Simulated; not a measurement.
# NiSbTb, a composed functional: a self-consistent calculation at fixed positions

Program: an electronic-structure code (development build), plane waves with its own PAW datasets. The cell is a known structure type with other elements put in, at an estimated volume. It was generated, and needn't be a real material.

## Input

Lengths are in Å, energies in eV and positions fractional. Keys for the starting density, mixing and convergence are left out.

```yaml
crystal:
  lattice:
    - [0.0, 3.159886, 3.159886]
    - [3.159886, 0.0, 3.159886]
    - [3.159886, 3.159886, 0.0]
  atoms:
    - { symbol: Ni, position: [0.25, 0.25, 0.25] }
    - { symbol: Sb, position: [0.0, 0.0, 0.0] }
    - { symbol: Tb, position: [0.5, 0.5, 0.5] }
kpoints:
  mp_grid: { grid: [5, 5, 5], shift: [0.0, 0.0, 0.0] }
magnetization:
  spin_polarized: false
scf:
  occupations: { method: fermi_dirac }
  lower_state_search: standard
hamiltonian:
  pseudopotentials: { kind: paw }
  xc: { exchange: r2scan, correlation: pbe }
basis:
  ecutwfc: 500
```

## Result

- Free energy: -22296.2939 eV per cell, -7432.0980 eV per atom (its zero depends on the PAW datasets)
- Energy extrapolated to zero smearing: -22296.2675 eV per cell
- Valence electrons: 52
- k-points at the start of the run: 63 (the crystal's symmetry wasn't imposed)
- Spin: not polarised

Electrons near each atom are the smooth valence density's integral over a sphere (radii in Å: Ni 1.38, Sb 1.40, Tb 1.40). The spheres may overlap, only waves up to 11 Å⁻¹ are summed, and the values aren't ionic charges.

| Atom | Electrons |
|---|---|
| Ni 1 | 17.80 |
| Sb 2 | 13.29 |
| Tb 3 | 16.90 |

Long-wave Fourier components of the smooth valence density, as its integral over the cell times exp(-iG·r), in electrons:

| h k l | d, Å | Re | Im |
|---|---|---|---|
| 0 1 0 | 3.649 | -2.90 | -14.9 |
| 1 0 0 | 3.649 | -2.90 | -14.9 |
| 0 0 1 | 3.649 | -2.90 | -14.9 |
| 1 1 1 | 3.649 | -2.90 | 14.9 |
| 0 1 1 | 3.160 | 7.28 | 0.00 |
| 1 0 1 | 3.160 | 7.28 | 0.00 |
| 1 1 0 | 3.160 | 7.28 | 0.00 |
| 1 -1 0 | 2.234 | 26.8 | 0.00 |
| 0 1 -1 | 2.234 | 26.8 | 0.00 |
| 1 0 -1 | 2.234 | 26.8 | 0.00 |
| 1 1 2 | 2.234 | 26.8 | 0.00 |
| 1 2 1 | 2.234 | 26.8 | 0.00 |
| 2 1 1 | 2.234 | 26.8 | 0.00 |
| 1 -1 1 | 1.905 | -1.67 | -10.0 |

This state isn't known to be the ground state.
